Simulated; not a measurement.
# Bi2Ba2O6, r2SCAN: a self-consistent calculation at fixed positions

Program: an electronic-structure code (development build), plane waves with its own PAW datasets. The cell is disordered. It was generated, and needn't be a real material.

## Input

Lengths are in Å, energies in eV and positions fractional. Keys for the starting density, mixing and convergence are left out.

```yaml
crystal:
  lattice:
    - [7.331963, 0.920848, 0.777331]
    - [-0.022336, 5.455557, -0.261861]
    - [-1.048234, -1.187268, 4.663839]
  atoms:
    - { symbol: Bi, position: [0.043332, 0.888432, 0.22461] }
    - { symbol: Bi, position: [0.252032, 0.701373, 0.684045] }
    - { symbol: Ba, position: [0.840609, 0.487498, 0.640475] }
    - { symbol: Ba, position: [0.576416, 0.11036, 0.967324] }
    - { symbol: O, position: [0.224243, 0.310714, 0.801635] }
    - { symbol: O, position: [0.764121, 0.918166, 0.42375] }
    - { symbol: O, position: [0.290766, 0.152555, 0.303219] }
    - { symbol: O, position: [0.212952, 0.485049, 0.182676] }
    - { symbol: O, position: [0.945201, 0.270647, 0.092767] }
    - { symbol: O, position: [0.471902, 0.351943, 0.526848] }
kpoints:
  mp_grid: { grid: [3, 4, 4], shift: [0.5, 0.5, 0.5] }
magnetization:
  spin_polarized: false
scf:
  occupations: { method: gaussian, width: 0.0103 }
  lower_state_search: "off"
hamiltonian:
  pseudopotentials: { kind: paw }
  xc: r2scan
basis:
  ecutwfc: 500
```

## Result

- Free energy: -40153.0857 eV per cell, -4015.3086 eV per atom (its zero depends on the PAW datasets)
- Energy extrapolated to zero smearing: -40153.0857 eV per cell
- Valence electrons: 86
- k-points at the start of the run: 24
- Spin: not polarised

Electrons near each atom are the smooth valence density's integral over a sphere (radii in Å: Bi 1.40, Ba 1.40, O 0.95). The spheres may overlap, only waves up to 11 Å⁻¹ are summed, and the values aren't ionic charges.

| Atom | Electrons |
|---|---|
| Bi 1 | 12.74 |
| Bi 2 | 12.75 |
| Ba 3 | 7.37 |
| Ba 4 | 7.35 |
| O 5 | 5.40 |
| O 6 | 5.51 |
| O 7 | 5.37 |
| O 8 | 5.42 |
| O 9 | 5.51 |
| O 10 | 5.45 |

Long-wave Fourier components of the smooth valence density, as the integral over the cell of the density times exp(-iG·r), in electrons:

| h k l | d, Å | Re | Im |
|---|---|---|---|
| 1 0 0 | 7.334 | 10.8 | -16.3 |
| 0 1 0 | 5.219 | 0.54 | -3.48 |
| 0 0 1 | 4.690 | -4.08 | -4.38 |
| 1 1 0 | 4.419 | 4.62 | 16.5 |
| 1 0 -1 | 4.172 | 3.22 | 10.3 |
| 1 -1 0 | 4.102 | -1.25 | -1.28 |
| 0 1 -1 | 4.089 | 6.74 | 6.95 |
| 1 1 -1 | 3.843 | -6.92 | -2.90 |
| 1 0 1 | 3.762 | 7.26 | -12.1 |
| 2 0 0 | 3.667 | -10.3 | 0.38 |
| 1 -1 1 | 3.350 | -9.52 | -6.84 |
| 2 1 0 | 3.118 | 12.0 | -11.9 |
| 0 1 1 | 3.093 | 0.57 | -19.4 |
| 2 0 -1 | 3.062 | 11.3 | 3.40 |

This state isn't known to be the ground state.
